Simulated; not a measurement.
# Lu4B8Co12, r2SCAN: a self-consistent calculation at fixed positions

Program: an electronic-structure code (development build), plane waves with its own PAW datasets. The cell is disordered. It was generated, and needn't be a real material.

## Input

Lengths are in Å, energies in eV and positions fractional. Keys for the starting density, mixing and convergence are left out.

```yaml
crystal:
  lattice:
    - [7.551966, 1.345632, 1.114098]
    - [-0.63051, 6.934438, -0.610947]
    - [0.663755, 0.081677, 5.390047]
  atoms:
    - { symbol: Lu, position: [0.320299, 0.753312, 0.243231] }
    - { symbol: Lu, position: [0.074337, 0.804117, 0.925679] }
    - { symbol: Lu, position: [0.986514, 0.005787, 0.519626] }
    - { symbol: Lu, position: [0.531779, 0.387392, 0.240057] }
    - { symbol: B, position: [0.467652, 0.586349, 0.637729] }
    - { symbol: B, position: [0.439606, 0.89492, 0.855998] }
    - { symbol: B, position: [0.750631, 0.861696, 0.995313] }
    - { symbol: B, position: [0.575568, 0.329236, 0.754766] }
    - { symbol: B, position: [0.885459, 0.704121, 0.429624] }
    - { symbol: B, position: [0.25075, 0.565647, 0.599439] }
    - { symbol: B, position: [0.791774, 0.268054, 0.799405] }
    - { symbol: B, position: [0.472848, 0.142213, 0.912621] }
    - { symbol: Co, position: [0.61451, 0.757006, 0.375317] }
    - { symbol: Co, position: [0.525944, 0.01924, 0.204364] }
    - { symbol: Co, position: [0.835086, 0.546198, 0.13142] }
    - { symbol: Co, position: [0.138742, 0.311615, 0.615804] }
    - { symbol: Co, position: [0.073305, 0.329908, 0.029037] }
    - { symbol: Co, position: [0.235303, 0.096221, 0.137454] }
    - { symbol: Co, position: [0.858034, 0.125493, 0.077445] }
    - { symbol: Co, position: [0.670812, 0.106611, 0.485408] }
    - { symbol: Co, position: [0.313693, 0.03907, 0.591123] }
    - { symbol: Co, position: [0.096901, 0.514911, 0.357641] }
    - { symbol: Co, position: [0.678649, 0.686172, 0.738315] }
    - { symbol: Co, position: [0.856707, 0.34501, 0.436466] }
kpoints:
  mp_grid: { grid: [3, 3, 4], shift: [0.0, 0.5, 0.5] }
magnetization:
  spin_polarized: false
scf:
  occupations: { method: cold, width: 0.1243 }
  lower_state_search: "off"
hamiltonian:
  pseudopotentials: { kind: paw }
  xc: r2scan
basis:
  ecutwfc: 500
```

## Result

- Free energy: -121794.3776 eV per cell, -5074.7657 eV per atom (its zero depends on the PAW datasets)
- Energy extrapolated to zero smearing: -121794.3822 eV per cell
- Valence electrons: 328
- k-points at the start of the run: 18
- Spin: not polarised

Electrons near each atom are the smooth valence density's integral over a sphere (radii in Å: Lu 1.40, B 1.15, Co 1.39). The spheres may overlap, only waves up to 11 Å⁻¹ are summed, and the values aren't ionic charges.

| Atom | Electrons |
|---|---|
| Lu 1 | 23.49 |
| Lu 2 | 23.15 |
| Lu 3 | 23.42 |
| Lu 4 | 23.23 |
| B 5 | 2.91 |
| B 6 | 2.88 |
| B 7 | 2.85 |
| B 8 | 3.01 |
| B 9 | 2.98 |
| B 10 | 3.05 |
| B 11 | 2.92 |
| B 12 | 3.16 |
| Co 13 | 17.34 |
| Co 14 | 17.73 |
| Co 15 | 17.19 |
| Co 16 | 17.25 |
| Co 17 | 17.29 |
| Co 18 | 17.21 |
| Co 19 | 17.23 |
| Co 20 | 17.30 |
| Co 21 | 16.94 |
| Co 22 | 17.60 |
| Co 23 | 17.17 |
| Co 24 | 17.32 |

Long-wave Fourier components of the smooth valence density, as its integral over the cell times exp(-iG·r), in electrons:

| h k l | d, Å | Re | Im |
|---|---|---|---|
| 1 0 0 | 7.440 | 22.7 | 0.01 |
| 0 1 0 | 6.933 | 21.0 | -11.0 |
| 1 1 0 | 5.338 | -3.33 | -34.7 |
| 0 0 1 | 5.209 | -20.8 | -64.8 |
| 1 0 1 | 4.945 | 13.2 | 16.5 |
| 1 -1 0 | 4.842 | -14.0 | 2.99 |
| 0 1 -1 | 4.394 | 0.60 | -2.97 |
| 1 -1 1 | 4.096 | 1.51 | 14.1 |
| 0 1 1 | 3.968 | -13.3 | 24.8 |
| 1 1 1 | 3.960 | -0.56 | -5.47 |
| 1 0 -1 | 3.808 | 9.58 | -35.6 |
| 2 0 0 | 3.720 | 10.0 | -32.7 |
| 1 1 -1 | 3.533 | 6.14 | 13.4 |
| 2 0 1 | 3.513 | 23.7 | -3.74 |

This state isn't known to be the ground state.
